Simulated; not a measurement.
# P2Zn2K2ErSb, r2SCAN: a self-consistent calculation at fixed positions

Program: an electronic-structure code (development build), plane waves with its own PAW datasets. The cell is a stack of two films. It was generated, and needn't be a real material.

## Input

Lengths are in Å, energies in eV and positions fractional. Keys for the starting density, mixing and convergence are left out.

```yaml
crystal:
  lattice:
    - [4.149745, -0.004021, -0.007169]
    - [2.078353, -3.599529, -0.00961]
    - [-0.023569, 0.022873, 13.731016]
  atoms:
    - { symbol: P, position: [0.427989, 0.139455, 0.614294] }
    - { symbol: P, position: [0.610003, 0.537766, 0.267159] }
    - { symbol: Zn, position: [0.378912, 0.087603, 0.254054] }
    - { symbol: Zn, position: [0.577596, 0.510651, 0.598358] }
    - { symbol: K, position: [0.892982, 0.908283, 0.436862] }
    - { symbol: K, position: [0.922011, 0.911487, 0.081426] }
    - { symbol: Er, position: [0.545913, 0.575215, 0.813652] }
    - { symbol: Sb, position: [0.155291, 0.285057, 0.948765] }
kpoints:
  mp_grid: { grid: [5, 5, 2], shift: [0.0, 0.0, 0.5] }
magnetization:
  spin_polarized: false
scf:
  occupations: { method: fermi_dirac }
  lower_state_search: standard
hamiltonian:
  pseudopotentials: { kind: paw }
  xc: r2scan
basis:
  ecutwfc: 500
```

## Result

- Free energy: -29851.6059 eV per cell, -3731.4507 eV per atom (its zero depends on the PAW datasets)
- Energy extrapolated to zero smearing: -29851.4120 eV per cell
- Valence electrons: 89
- k-points at the start of the run: 25
- Spin: not polarised

Electrons near each atom are the smooth valence density's integral over a sphere (radii in Å: P 1.39, Zn 1.40, K 1.40, Er 1.40, Sb 1.40). The spheres may overlap, only waves up to 11 Å⁻¹ are summed, and the values aren't ionic charges.

| Atom | Electrons |
|---|---|
| P 1 | 4.83 |
| P 2 | 4.74 |
| Zn 3 | 11.54 |
| Zn 4 | 11.68 |
| K 5 | 7.90 |
| K 6 | 7.98 |
| Er 7 | 19.93 |
| Sb 8 | 13.31 |

Long-wave Fourier components of the smooth valence density, as its integral over the cell times exp(-iG·r), in electrons:

| h k l | d, Å | Re | Im |
|---|---|---|---|
| 0 0 1 | 13.731 | 7.80 | 10.2 |
| 0 0 2 | 6.865 | -4.50 | 8.12 |
| 0 0 3 | 4.577 | -5.63 | 16.2 |
| 1 1 0 | 3.598 | 4.85 | -12.0 |
| 0 1 0 | 3.598 | -9.00 | -2.03 |
| 1 0 0 | 3.592 | -19.0 | 0.95 |
| 1 1 -1 | 3.484 | -22.0 | -21.0 |
| 0 1 -1 | 3.483 | 2.43 | 21.7 |
| 0 1 1 | 3.477 | -5.54 | -33.2 |
| 1 1 1 | 3.476 | 5.85 | 10.7 |
| 1 0 -1 | 3.476 | 13.4 | 4.29 |
| 1 0 1 | 3.474 | 2.97 | -23.7 |
| 0 0 4 | 3.433 | 1.18 | -13.7 |
| 1 1 -2 | 3.193 | -9.55 | 16.3 |

This state isn't known to be the ground state.
